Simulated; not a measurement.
# Na6As2S8, a composed functional: a self-consistent calculation at fixed positions

Program: an electronic-structure code (development build), plane waves with its own PAW datasets. The cell is a known structure type with other elements put in, at an estimated volume. It was generated, and needn't be a real material.

## Input

Lengths are in Å, energies in eV and positions fractional. Keys for the starting density, mixing and convergence are left out.

```yaml
crystal:
  lattice:
    - [6.954185, 0.0, 0.0]
    - [0.0, 6.954185, 0.0]
    - [0.0, 0.0, 7.078604]
  atoms:
    - { symbol: Na, position: [0.0, 0.5, 0.4281] }
    - { symbol: Na, position: [0.5, 0.0, 0.5719] }
    - { symbol: Na, position: [0.5, 0.0, 0.0719] }
    - { symbol: Na, position: [0.0, 0.5, 0.9281] }
    - { symbol: Na, position: [0.0, 0.0, 0.0] }
    - { symbol: Na, position: [0.5, 0.5, 0.5] }
    - { symbol: As, position: [0.0, 0.0, 0.5] }
    - { symbol: As, position: [0.5, 0.5, 0.0] }
    - { symbol: S, position: [0.31409, 0.34547, 0.16605] }
    - { symbol: S, position: [0.34547, 0.68591, 0.83395] }
    - { symbol: S, position: [0.68591, 0.65453, 0.16605] }
    - { symbol: S, position: [0.65453, 0.31409, 0.83395] }
    - { symbol: S, position: [0.81409, 0.15453, 0.33395] }
    - { symbol: S, position: [0.84547, 0.81409, 0.66605] }
    - { symbol: S, position: [0.18591, 0.84547, 0.33395] }
    - { symbol: S, position: [0.15453, 0.18591, 0.66605] }
kpoints:
  mp_grid: { grid: [3, 3, 3], shift: [0.0, 0.0, 0.5] }
magnetization:
  spin_polarized: false
scf:
  occupations: { method: fermi_dirac }
  lower_state_search: "off"
hamiltonian:
  pseudopotentials: { kind: paw }
  xc: { exchange: { b88: 0.19, pbe: 0.81 }, correlation: pbe }
basis:
  ecutwfc: 420
```

## Result

- Free energy: -25869.3796 eV per cell, -1616.8362 eV per atom (its zero depends on the PAW datasets)
- Energy extrapolated to zero smearing: -25869.3796 eV per cell
- Valence electrons: 132
- k-points at the start of the run: 6
- Spin: not polarised

Electrons near each atom are the smooth valence density's integral over a sphere (radii in Å: Na 1.40, As 1.40, S 1.32). The spheres may overlap, only waves up to 11 Å⁻¹ are summed, and the values aren't ionic charges.

| Atom | Electrons |
|---|---|
| Na 1 | 8.26 |
| Na 2 | 8.26 |
| Na 3 | 8.26 |
| Na 4 | 8.26 |
| Na 5 | 8.22 |
| Na 6 | 8.22 |
| As 7 | 15.29 |
| As 8 | 15.29 |
| S 9 | 5.54 |
| S 10 | 5.54 |
| S 11 | 5.54 |
| S 12 | 5.54 |
| S 13 | 5.54 |
| S 14 | 5.54 |
| S 15 | 5.54 |
| S 16 | 5.54 |

Long-wave Fourier components of the smooth valence density, as its integral over the cell times exp(-iG·r), in electrons:

| h k l | d, Å | Re | Im |
|---|---|---|---|
| 0 1 1 | 4.961 | -18.3 | 0.00 |
| 0 1 -1 | 4.961 | -18.3 | 0.00 |
| 1 0 1 | 4.961 | -18.3 | 0.00 |
| 1 0 -1 | 4.961 | -18.3 | 0.00 |
| 1 1 0 | 4.917 | 17.4 | 0.00 |
| 1 -1 0 | 4.917 | 17.4 | 0.00 |
| 0 0 2 | 3.539 | 40.0 | 0.00 |
| 0 2 0 | 3.477 | 49.7 | 0.00 |
| 2 0 0 | 3.477 | 49.7 | 0.00 |
| 0 1 2 | 3.154 | 0.00 | -19.6 |
| 0 1 -2 | 3.154 | 0.00 | 19.6 |
| 1 0 2 | 3.154 | 0.00 | 19.6 |
| 1 0 -2 | 3.154 | 0.00 | -19.6 |
| 0 2 1 | 3.121 | 0.00 | -3.32 |

This state isn't known to be the ground state.
